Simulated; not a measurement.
# Cd8F16, r2SCAN: a self-consistent calculation at fixed positions

Program: an electronic-structure code (development build), plane waves with its own PAW datasets. The cell is a crystal's, with a point defect. It was generated, and needn't be a real material.

## Input

Lengths are in Å, energies in eV and positions fractional. Keys for the starting density, mixing and convergence are left out.

```yaml
crystal:
  lattice:
    - [0.005355, 5.599045, 5.621587]
    - [5.505529, 0.023654, 5.603288]
    - [5.467987, 5.543203, 0.061196]
  atoms:
    - { symbol: Cd, position: [0.982258, 0.006897, 0.003112] }
    - { symbol: Cd, position: [0.002737, 0.979746, 0.507551] }
    - { symbol: F, position: [0.008854, 0.487736, 0.006158] }
    - { symbol: Cd, position: [0.002172, 0.504417, 0.489062] }
    - { symbol: Cd, position: [0.504908, 0.99541, 0.000425] }
    - { symbol: Cd, position: [0.514575, 0.993612, 0.506392] }
    - { symbol: Cd, position: [0.50028, 0.503222, 0.008438] }
    - { symbol: Cd, position: [0.497284, 0.496005, 0.49815] }
    - { symbol: F, position: [0.11583, 0.117476, 0.130398] }
    - { symbol: F, position: [0.117642, 0.118347, 0.629926] }
    - { symbol: F, position: [0.120219, 0.640356, 0.105821] }
    - { symbol: F, position: [0.118719, 0.641251, 0.620512] }
    - { symbol: F, position: [0.623918, 0.122885, 0.126321] }
    - { symbol: F, position: [0.623123, 0.121559, 0.639701] }
    - { symbol: F, position: [0.628196, 0.632639, 0.111755] }
    - { symbol: Cd, position: [0.627702, 0.604691, 0.637896] }
    - { symbol: F, position: [0.367516, 0.387735, 0.367837] }
    - { symbol: F, position: [0.386112, 0.373515, 0.873018] }
    - { symbol: F, position: [0.384168, 0.866664, 0.374993] }
    - { symbol: F, position: [0.372759, 0.887726, 0.871845] }
    - { symbol: F, position: [0.864206, 0.381503, 0.386216] }
    - { symbol: F, position: [0.860345, 0.383542, 0.875902] }
    - { symbol: F, position: [0.874895, 0.877158, 0.377297] }
    - { symbol: F, position: [0.876551, 0.863984, 0.881339] }
kpoints:
  mp_grid: { grid: [3, 3, 3], shift: [0.5, 0.5, 0.5] }
magnetization:
  spin_polarized: false
scf:
  occupations: { method: gaussian, width: 0.018 }
  lower_state_search: "off"
hamiltonian:
  pseudopotentials: { kind: paw }
  xc: r2scan
basis:
  ecutwfc: 500
```

## Result

- Free energy: -79099.2568 eV per cell, -3295.8024 eV per atom (its zero depends on the PAW datasets)
- Energy extrapolated to zero smearing: -79099.2547 eV per cell
- Valence electrons: 272
- k-points at the start of the run: 14
- Spin: not polarised

Electrons near each atom are the smooth valence density's integral over a sphere (radii in Å: Cd 1.40, F 0.96). The spheres may overlap, only waves up to 11 Å⁻¹ are summed, and the values aren't ionic charges.

| Atom | Electrons |
|---|---|
| Cd 1 | 18.42 |
| Cd 2 | 18.45 |
| F 3 | 6.36 |
| Cd 4 | 18.53 |
| Cd 5 | 18.42 |
| Cd 6 | 18.51 |
| Cd 7 | 18.61 |
| Cd 8 | 18.53 |
| F 9 | 6.63 |
| F 10 | 6.69 |
| F 11 | 6.65 |
| F 12 | 6.68 |
| F 13 | 6.71 |
| F 14 | 6.71 |
| F 15 | 6.67 |
| Cd 16 | 19.03 |
| F 17 | 6.71 |
| F 18 | 6.64 |
| F 19 | 6.68 |
| F 20 | 6.68 |
| F 21 | 6.63 |
| F 22 | 6.64 |
| F 23 | 6.70 |
| F 24 | 6.66 |

Long-wave Fourier components of the smooth valence density, as its integral over the cell times exp(-iG·r), in electrons:

| h k l | d, Å | Re | Im |
|---|---|---|---|
| 1 1 1 | 6.433 | 18.1 | 5.72 |
| 1 0 0 | 6.424 | -18.9 | 13.0 |
| 0 1 0 | 6.397 | 2.44 | 11.6 |
| 0 0 1 | 6.339 | -16.6 | 8.87 |
| 1 1 0 | 5.581 | 14.1 | -5.73 |
| 1 0 1 | 5.559 | -13.7 | -9.72 |
| 0 1 1 | 5.484 | 12.2 | -10.4 |
| 2 1 1 | 3.967 | -0.03 | 5.80 |
| 1 2 1 | 3.927 | -18.3 | -5.92 |
| 1 -1 0 | 3.916 | 18.7 | -1.21 |
| 0 1 -1 | 3.911 | 18.7 | -2.80 |
| 1 0 -1 | 3.897 | -0.12 | 3.33 |
| 1 1 2 | 3.892 | -0.07 | 0.18 |
| 2 2 1 | 3.378 | -1.37 | -6.50 |

This state isn't known to be the ground state.
